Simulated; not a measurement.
# AuW2O2, r2SCANh: a self-consistent calculation at fixed positions

Program: an electronic-structure code (development build), plane waves with its own PAW datasets. The cell is a known structure type with other elements put in, at an estimated volume. It was generated, and needn't be a real material.

## Input

Lengths are in Å, energies in eV and positions fractional. Keys for the starting density, mixing and convergence are left out.

```yaml
crystal:
  lattice:
    - [0.0, 3.16822, 0.0]
    - [3.982905, 0.0, 0.0]
    - [1.991453, 1.58411, -4.980761]
  atoms:
    - { symbol: Au, position: [0.0, 0.0, 0.0] }
    - { symbol: W, position: [0.265, 0.265, 0.47] }
    - { symbol: W, position: [0.735, 0.735, 0.53] }
    - { symbol: O, position: [0.643, 0.143, 0.714] }
    - { symbol: O, position: [0.357, 0.857, 0.286] }
kpoints:
  mp_grid: { grid: [4, 3, 2], shift: [0, 0, 0] }
magnetization:
  spin_polarized: false
scf:
  occupations: { method: fermi_dirac, width: 0.0148 }
hamiltonian:
  pseudopotentials: { kind: paw }
  xc: r2scanh
basis:
  ecutwfc: 500
```

## Result

The hybrid ran on the mesh above. Its free energy and density were then corrected to a 6×5×4 mesh, by adding the change that an r2SCAN run showed between the two meshes.

- Free energy: -35080.0242 eV per cell, -7016.0048 eV per atom (its zero depends on the PAW datasets)
- Valence electrons: 59
- k-points at the start of the run: 14
- Spin: not polarised

Electrons near each atom are the smooth valence density's integral over a sphere (radii in Å: Au 1.40, W 1.40, O 0.95). The spheres may overlap, only waves up to 11 Å⁻¹ are summed, and the values aren't ionic charges.

| Atom | Electrons |
|---|---|
| Au 1 | 18.24 |
| W 2 | 13.25 |
| W 3 | 13.25 |
| O 4 | 5.96 |
| O 5 | 5.96 |

Long-wave Fourier components of the smooth valence density, as its integral over the cell times exp(-iG·r), in electrons:

| h k l | d, Å | Re | Im |
|---|---|---|---|
| 0 0 1 | 4.981 | -7.93 | 0.00 |
| 0 1 0 | 3.698 | 18.0 | 0.00 |
| 0 1 1 | 3.698 | 18.0 | 0.00 |
| 1 0 0 | 3.019 | 5.16 | 0.00 |
| 1 0 1 | 3.019 | 5.16 | 0.00 |
| 0 1 2 | 2.550 | 6.30 | 0.00 |
| 0 1 -1 | 2.550 | 6.30 | 0.00 |
| 0 0 2 | 2.490 | 13.9 | 0.00 |
| 1 1 1 | 2.479 | 13.4 | 0.00 |
| 1 -1 0 | 2.479 | 13.4 | 0.00 |
| 1 0 2 | 2.292 | 17.9 | 0.00 |
| 1 0 -1 | 2.292 | 17.8 | 0.00 |
| 1 1 0 | 2.220 | 0.51 | 0.00 |
| 1 1 2 | 2.220 | 0.52 | 0.00 |

This state isn't known to be the ground state.
